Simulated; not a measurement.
# TiOs3, r2SCAN: a self-consistent calculation at fixed positions

Program: an electronic-structure code (development build), plane waves with its own PAW datasets. The cell is a known structure type with other elements put in, then strained and with its atoms displaced. It was generated, and needn't be a real material.

## Input

Lengths are in Å, energies in eV and positions fractional. Keys for the starting density, mixing and convergence are left out.

```yaml
crystal:
  lattice:
    - [3.815492, -0.000497, 0.024146]
    - [-0.000497, 3.810952, 0.002996]
    - [0.024146, 0.002996, 3.827441]
  atoms:
    - { symbol: Ti, position: [0.999308, 0.995844, 0.010262] }
    - { symbol: Os, position: [0.993222, 0.482666, 0.495303] }
    - { symbol: Os, position: [0.501104, 0.00269, 0.494969] }
    - { symbol: Os, position: [0.506255, 0.503169, 0.992006] }
kpoints:
  mp_grid: { grid: [5, 5, 5], shift: [0.0, 0.5, 0.5] }
magnetization:
  spin_polarized: false
scf:
  occupations: { method: fermi_dirac, width: 0.0692 }
  lower_state_search: "off"
hamiltonian:
  pseudopotentials: { kind: paw }
  xc: r2scan
basis:
  ecutwfc: 500
```

## Result

- Free energy: -36697.7560 eV per cell, -9174.4390 eV per atom (its zero depends on the PAW datasets)
- Energy extrapolated to zero smearing: -36697.7248 eV per cell
- Valence electrons: 60
- k-points at the start of the run: 63
- Spin: not polarised

Electrons near each atom are the smooth valence density's integral over a sphere (radii in Å: Ti 1.40, Os 1.40). The spheres may overlap, only waves up to 11 Å⁻¹ are summed, and the values aren't ionic charges.

| Atom | Electrons |
|---|---|
| Ti 1 | 11.48 |
| Os 2 | 15.22 |
| Os 3 | 15.21 |
| Os 4 | 15.20 |

Long-wave Fourier components of the smooth valence density, as its integral over the cell times exp(-iG·r), in electrons:

| h k l | d, Å | Re | Im |
|---|---|---|---|
| 0 0 1 | 3.827 | -2.50 | -0.69 |
| 1 0 0 | 3.815 | -2.48 | 1.04 |
| 0 1 0 | 3.811 | -2.40 | -0.96 |
| 1 0 1 | 2.719 | -1.46 | -0.90 |
| 0 1 1 | 2.703 | -1.52 | 0.50 |
| 0 1 -1 | 2.698 | -1.46 | 2.23 |
| 1 -1 0 | 2.697 | -1.43 | 0.15 |
| 1 1 0 | 2.696 | -1.36 | -1.31 |
| 1 0 -1 | 2.685 | -1.42 | 0.77 |
| 1 1 1 | 2.215 | 23.5 | 0.90 |
| 1 -1 1 | 2.213 | 23.6 | -0.25 |
| 1 -1 -1 | 2.196 | 23.3 | -0.89 |
| 1 1 -1 | 2.194 | 23.1 | 0.25 |
| 0 0 2 | 1.914 | 18.3 | 0.46 |

This state isn't known to be the ground state.
